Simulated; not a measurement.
# Y2I6, a composed functional: a self-consistent calculation at fixed positions

Program: an electronic-structure code (development build), plane waves with its own PAW datasets. The cell is a crystal's, with a point defect. It was generated, and needn't be a real material.

## Input

Lengths are in Å, energies in eV and positions fractional. Keys for the starting density, mixing and convergence are left out.

```yaml
crystal:
  lattice:
    - [7.657788, -0.185625, 0.116218]
    - [-3.989651, 6.696551, 0.053345]
    - [-3.774433, 2.413706, 7.125775]
  atoms:
    - { symbol: "Y", position: [0.086412, 0.593545, 0.249425] }
    - { symbol: I, position: [0.420355, 0.230042, 0.251466] }
    - { symbol: I, position: [0.768264, 0.941026, 0.240808] }
    - { symbol: I, position: [0.940721, 0.423783, 0.745272] }
    - { symbol: I, position: [0.588147, 0.753512, 0.755821] }
    - { symbol: I, position: [0.222063, 0.050542, 0.748441] }
    - { symbol: "Y", position: [0.155679, 0.833468, 0.486079] }
    - { symbol: I, position: [0.820773, 0.174508, 0.48821] }
kpoints:
  mp_grid: { grid: [3, 3, 3], shift: [0.5, 0.0, 0.0] }
magnetization:
  spin_polarized: false
scf:
  occupations: { method: fermi_dirac, width: 0.0106 }
  lower_state_search: "off"
hamiltonian:
  pseudopotentials: { kind: paw }
  xc: { exchange: { rpbe: 0.85, pbe: 0.15 }, correlation: pbesol }
basis:
  ecutwfc: 420
```

## Result

- Free energy: -52910.5802 eV per cell, -6613.8225 eV per atom (its zero depends on the PAW datasets)
- Energy extrapolated to zero smearing: -52910.5761 eV per cell
- Valence electrons: 124
- k-points at the start of the run: 14
- Spin: not polarised

Electrons near each atom are the smooth valence density's integral over a sphere (radii in Å: Y 1.40, I 1.40). The spheres may overlap, only waves up to 11 Å⁻¹ are summed, and the values aren't ionic charges.

| Atom | Electrons |
|---|---|
| Y 1 | 8.72 |
| I 2 | 15.12 |
| I 3 | 15.08 |
| I 4 | 15.11 |
| I 5 | 15.11 |
| I 6 | 15.08 |
| Y 7 | 8.85 |
| I 8 | 15.10 |

Long-wave Fourier components of the smooth valence density, as the integral over the cell of the density times exp(-iG·r), in electrons:

| h k l | d, Å | Re | Im |
|---|---|---|---|
| 0 0 1 | 7.141 | -23.7 | 4.54 |
| 1 -1 -1 | 6.430 | 16.2 | 0.66 |
| 1 0 0 | 6.278 | 11.2 | 7.85 |
| 0 1 0 | 6.242 | 20.9 | -6.72 |
| 1 -1 0 | 5.745 | -8.84 | 4.05 |
| 0 1 1 | 5.705 | -17.9 | -1.52 |
| 1 0 -1 | 5.439 | -16.3 | -11.4 |
| 1 0 1 | 4.220 | -5.57 | 1.41 |
| 1 -1 -2 | 4.178 | -14.4 | 5.00 |
| 0 1 -1 | 4.089 | -0.76 | 13.5 |
| 1 -2 -1 | 3.896 | -16.8 | -1.82 |
| 2 -1 -1 | 3.824 | -15.9 | 8.89 |
| 1 1 0 | 3.733 | -10.6 | -3.17 |
| 0 1 2 | 3.651 | 0.19 | -3.13 |

This state isn't known to be the ground state.
